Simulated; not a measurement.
# NaHF2, PBEsol: a self-consistent calculation at fixed positions

Program: an electronic-structure code (development build), plane waves with its own PAW datasets. The cell matches entry 1010284 of the Crystallography Open Database, at 1.006 times its volume per atom.

## Input

Lengths are in Å, energies in eV and positions fractional. Keys for the starting density, mixing and convergence are left out.

```yaml
crystal:
  lattice:
    - [1.185426, -3.254266, 0.0]
    - [0.0, 1.843032, -2.932356]
    - [3.874161, 3.254266, 0.0]
  atoms:
    - { symbol: Na, position: [0.0, 0.0, 0.0] }
    - { symbol: H, position: [0.5, 0.5, 0.5] }
    - { symbol: F, position: [0.41, 0.59, 0.23] }
    - { symbol: F, position: [0.59, 0.41, 0.77] }
kpoints:
  mp_grid: { grid: [6, 6, 4], shift: [0.5, 0.5, 0.0] }
magnetization:
  spin_polarized: false
scf:
  occupations: { method: fermi_dirac }
  lower_state_search: "off"
hamiltonian:
  pseudopotentials: { kind: paw }
  xc: pbesol
basis:
  ecutwfc: 420
```

## Result

- Free energy: -3095.6194 eV per cell, -773.9048 eV per atom (its zero depends on the PAW datasets)
- Energy extrapolated to zero smearing: -3095.6194 eV per cell
- Valence electrons: 24
- k-points at the start of the run: 45
- Spin: not polarised

Electrons near each atom are the smooth valence density's integral over a sphere (radii in Å: Na 1.40, H 0.66, F 0.96). The spheres may overlap, only waves up to 11 Å⁻¹ are summed, and the values aren't ionic charges.

| Atom | Electrons |
|---|---|
| Na 1 | 8.49 |
| H 2 | 0.65 |
| F 3 | 6.72 |
| F 4 | 6.72 |

Long-wave Fourier components of the smooth valence density, as its integral over the cell times exp(-iG·r), in electrons:

| h k l | d, Å | Re | Im |
|---|---|---|---|
| 0 0 1 | 4.648 | 8.64 | 0.00 |
| 0 1 0 | 2.932 | -3.01 | 0.00 |
| 1 0 0 | 2.932 | -3.01 | 0.00 |
| 1 -1 -1 | 2.932 | -3.01 | 0.00 |
| 0 1 1 | 2.755 | 11.3 | 0.00 |
| 1 0 -1 | 2.755 | 11.3 | 0.00 |
| 1 -1 0 | 2.755 | 11.3 | 0.00 |
| 0 0 2 | 2.324 | -2.78 | 0.00 |
| 0 1 -1 | 2.274 | 0.39 | 0.00 |
| 1 0 1 | 2.274 | 0.39 | 0.00 |
| 1 -1 -2 | 2.274 | 0.39 | 0.00 |
| 0 1 2 | 2.042 | 12.9 | 0.00 |
| 1 -1 1 | 2.042 | 12.9 | 0.00 |
| 1 0 -2 | 2.042 | 12.9 | 0.00 |

This state isn't known to be the ground state.
